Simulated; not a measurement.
# Zr2Mo4, r2SCAN: a self-consistent calculation at fixed positions

Program: an electronic-structure code (development build), plane waves with its own PAW datasets. The cell is strained, with displaced atoms. It was generated, and needn't be a real material.

## Input

Lengths are in Å, energies in eV and positions fractional. Keys for the starting density, mixing and convergence are left out.

```yaml
crystal:
  lattice:
    - [0.061908, 3.899444, 3.808256]
    - [3.918453, 0.115328, 3.754836]
    - [4.035188, 3.96276, -0.001407]
  atoms:
    - { symbol: Zr, position: [0.981794, 0.949692, 0.022198] }
    - { symbol: Zr, position: [0.211743, 0.290059, 0.353593] }
    - { symbol: Mo, position: [0.622946, 0.564392, 0.668643] }
    - { symbol: Mo, position: [0.136097, 0.662592, 0.601243] }
    - { symbol: Mo, position: [0.618739, 0.654834, 0.064488] }
    - { symbol: Mo, position: [0.63342, 0.093693, 0.620022] }
kpoints:
  mp_grid: { grid: [4, 4, 4], shift: [0.5, 0.0, 0.5] }
magnetization:
  spin_polarized: false
scf:
  occupations: { method: gaussian, width: 0.2135 }
  lower_state_search: "off"
hamiltonian:
  pseudopotentials: { kind: paw }
  xc: r2scan
basis:
  ecutwfc: 500
```

## Result

- Free energy: -28258.1969 eV per cell, -4709.6995 eV per atom (its zero depends on the PAW datasets)
- Energy extrapolated to zero smearing: -28258.1251 eV per cell
- Valence electrons: 80
- k-points at the start of the run: 32
- Spin: not polarised

Electrons near each atom are the smooth valence density's integral over a sphere (radii in Å: Zr 1.40, Mo 1.40). The spheres may overlap, only waves up to 11 Å⁻¹ are summed, and the values aren't ionic charges.

| Atom | Electrons |
|---|---|
| Zr 1 | 9.97 |
| Zr 2 | 10.10 |
| Mo 3 | 12.83 |
| Mo 4 | 12.82 |
| Mo 5 | 12.90 |
| Mo 6 | 12.95 |

Long-wave Fourier components of the smooth valence density, as the integral over the cell of the density times exp(-iG·r), in electrons:

| h k l | d, Å | Re | Im |
|---|---|---|---|
| 0 0 1 | 4.529 | -8.44 | 10.7 |
| 1 1 1 | 4.528 | -0.26 | -6.46 |
| 1 0 0 | 4.437 | -4.98 | 7.11 |
| 0 1 0 | 4.355 | -6.35 | 10.3 |
| 0 1 1 | 3.942 | -1.07 | 7.09 |
| 1 0 1 | 3.870 | -6.86 | 2.27 |
| 1 1 0 | 3.782 | 3.04 | 3.48 |
| 1 1 2 | 2.827 | 7.99 | -6.16 |
| 1 0 -1 | 2.749 | 8.66 | 10.7 |
| 2 1 1 | 2.724 | 9.38 | 3.27 |
| 1 2 1 | 2.709 | 8.10 | -9.25 |
| 1 -1 0 | 2.701 | 9.23 | 1.09 |
| 0 1 -1 | 2.686 | 8.54 | 8.32 |
| 0 1 2 | 2.401 | 15.4 | 8.58 |

This state isn't known to be the ground state.
